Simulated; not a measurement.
# Pd2O2S2La2, PBE with spin-orbit coupling: a self-consistent calculation at fixed positions

Program: an electronic-structure code (development build), plane waves with its own PAW datasets. The cell is a known structure type with other elements put in, at an estimated volume. It was generated, and needn't be a real material.

## Input

Lengths are in Å, energies in eV and positions fractional. Keys for the starting density, mixing and convergence are left out.

```yaml
crystal:
  lattice:
    - [3.950885, 0.0, 0.0]
    - [0.0, 3.950885, 0.0]
    - [0.0, 0.0, 8.817789]
  atoms:
    - { symbol: Pd, position: [0.75, 0.25, 0.5] }
    - { symbol: Pd, position: [0.25, 0.75, 0.5] }
    - { symbol: O, position: [0.75, 0.25, 0.0] }
    - { symbol: O, position: [0.25, 0.75, 0.0] }
    - { symbol: S, position: [0.25, 0.25, 0.6929] }
    - { symbol: S, position: [0.75, 0.75, 0.3071] }
    - { symbol: La, position: [0.25, 0.25, 0.1356] }
    - { symbol: La, position: [0.75, 0.75, 0.8644] }
kpoints:
  mp_grid: { grid: [5, 5, 2], shift: [0.0, 0.0, 0.5] }
magnetization:
  noncollinear: true
  spin_orbit: true
scf:
  occupations: { method: fermi_dirac, width: 0.1219 }
hamiltonian:
  pseudopotentials: { kind: paw_fr }
  xc: pbe
basis:
  ecutwfc: 420
```

## Result

- Free energy: -29409.9032 eV per cell, -3676.2379 eV per atom (its zero depends on the PAW datasets)
- Energy extrapolated to zero smearing: -29409.7215 eV per cell
- Valence electrons: 82
- k-points at the start of the run: 6
- Spin: spinor wavefunctions, with every site's spin moment under 0.01 μB

Electrons near each atom are the smooth valence density's integral over a sphere (radii in Å: Pd 1.40, O 0.95, S 1.32, La 1.40). The spheres may overlap, only waves up to 11 Å⁻¹ are summed, and the values aren't ionic charges.

| Atom | Electrons |
|---|---|
| Pd 1 | 17.22 |
| Pd 2 | 17.22 |
| O 3 | 5.77 |
| O 4 | 5.77 |
| S 5 | 5.32 |
| S 6 | 5.32 |
| La 7 | 8.38 |
| La 8 | 8.38 |

Long-wave Fourier components of the smooth valence density, as its integral over the cell times exp(-iG·r), in electrons:

| h k l | d, Å | Re | Im |
|---|---|---|---|
| 0 0 1 | 8.818 | -13.6 | 0.00 |
| 0 0 2 | 4.409 | 31.8 | 0.00 |
| 0 1 1 | 3.606 | -1.61 | 0.00 |
| 0 1 -1 | 3.606 | 1.61 | 0.00 |
| 1 0 1 | 3.606 | -1.61 | 0.00 |
| 1 0 -1 | 3.606 | 1.61 | 0.00 |
| 0 1 2 | 2.942 | -11.1 | 0.00 |
| 0 1 -2 | 2.942 | 11.1 | 0.00 |
| 1 0 2 | 2.942 | -11.1 | 0.00 |
| 1 0 -2 | 2.942 | 11.1 | 0.00 |
| 0 0 3 | 2.939 | -16.1 | 0.00 |
| 1 1 0 | 2.794 | 18.9 | 0.00 |
| 1 -1 0 | 2.794 | -18.9 | 0.00 |
| 1 1 1 | 2.663 | -15.5 | 0.00 |

This state isn't known to be the ground state.
